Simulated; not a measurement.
# Tl4Ca2, r2SCAN: a self-consistent calculation at fixed positions

Program: an electronic-structure code (development build), plane waves with its own PAW datasets. The cell is a known structure type with other elements put in, then strained and with its atoms displaced. It was generated, and needn't be a real material.

## Input

Lengths are in Å, energies in eV and positions fractional. Keys for the starting density, mixing and convergence are left out.

```yaml
crystal:
  lattice:
    - [2.391969, 4.270912, 0.081924]
    - [-2.423145, 4.288912, 0.103462]
    - [-0.034879, 0.173332, 7.974505]
  atoms:
    - { symbol: Tl, position: [0.311324, 0.317636, 0.474364] }
    - { symbol: Tl, position: [0.615831, 0.711573, 0.943322] }
    - { symbol: Tl, position: [0.34606, 0.340058, 0.016408] }
    - { symbol: Tl, position: [0.74732, 0.603331, 0.523029] }
    - { symbol: Ca, position: [0.96307, 0.067243, 0.272343] }
    - { symbol: Ca, position: [0.034422, 0.945559, 0.760583] }
kpoints:
  mp_grid: { grid: [4, 4, 3], shift: [0.0, 0.5, 0.5] }
magnetization:
  spin_polarized: false
scf:
  occupations: { method: fermi_dirac }
  lower_state_search: "off"
hamiltonian:
  pseudopotentials: { kind: paw }
  xc: r2scan
basis:
  ecutwfc: 500
```

## Result

- Free energy: -49477.8753 eV per cell, -8246.3125 eV per atom (its zero depends on the PAW datasets)
- Energy extrapolated to zero smearing: -49477.8501 eV per cell
- Valence electrons: 72
- k-points at the start of the run: 24
- Spin: not polarised

Electrons near each atom are the smooth valence density's integral over a sphere (radii in Å: Tl 1.40, Ca 1.40). The spheres may overlap, only waves up to 11 Å⁻¹ are summed, and the values aren't ionic charges.

| Atom | Electrons |
|---|---|
| Tl 1 | 11.59 |
| Tl 2 | 11.48 |
| Tl 3 | 11.44 |
| Tl 4 | 11.59 |
| Ca 5 | 8.39 |
| Ca 6 | 8.44 |

Long-wave Fourier components of the smooth valence density, as its integral over the cell times exp(-iG·r), in electrons:

| h k l | d, Å | Re | Im |
|---|---|---|---|
| 0 0 1 | 7.969 | -1.18 | 2.77 |
| 1 1 0 | 4.277 | -6.04 | -0.86 |
| 0 1 0 | 4.209 | -5.39 | -2.19 |
| 1 0 0 | 4.183 | -2.15 | -0.67 |
| 0 0 2 | 3.984 | 19.1 | 7.10 |
| 1 1 1 | 3.838 | 6.74 | 1.03 |
| 0 1 1 | 3.767 | -7.31 | 3.35 |
| 1 0 1 | 3.725 | -10.1 | -3.75 |
| 1 1 -1 | 3.702 | -0.19 | 2.36 |
| 1 0 -1 | 3.683 | -5.51 | -1.49 |
| 0 1 -1 | 3.678 | 13.7 | 4.06 |
| 1 1 2 | 2.980 | -21.7 | 1.67 |
| 0 1 2 | 2.936 | -24.4 | 0.19 |
| 1 0 2 | 2.905 | -20.5 | -2.61 |

This state isn't known to be the ground state.
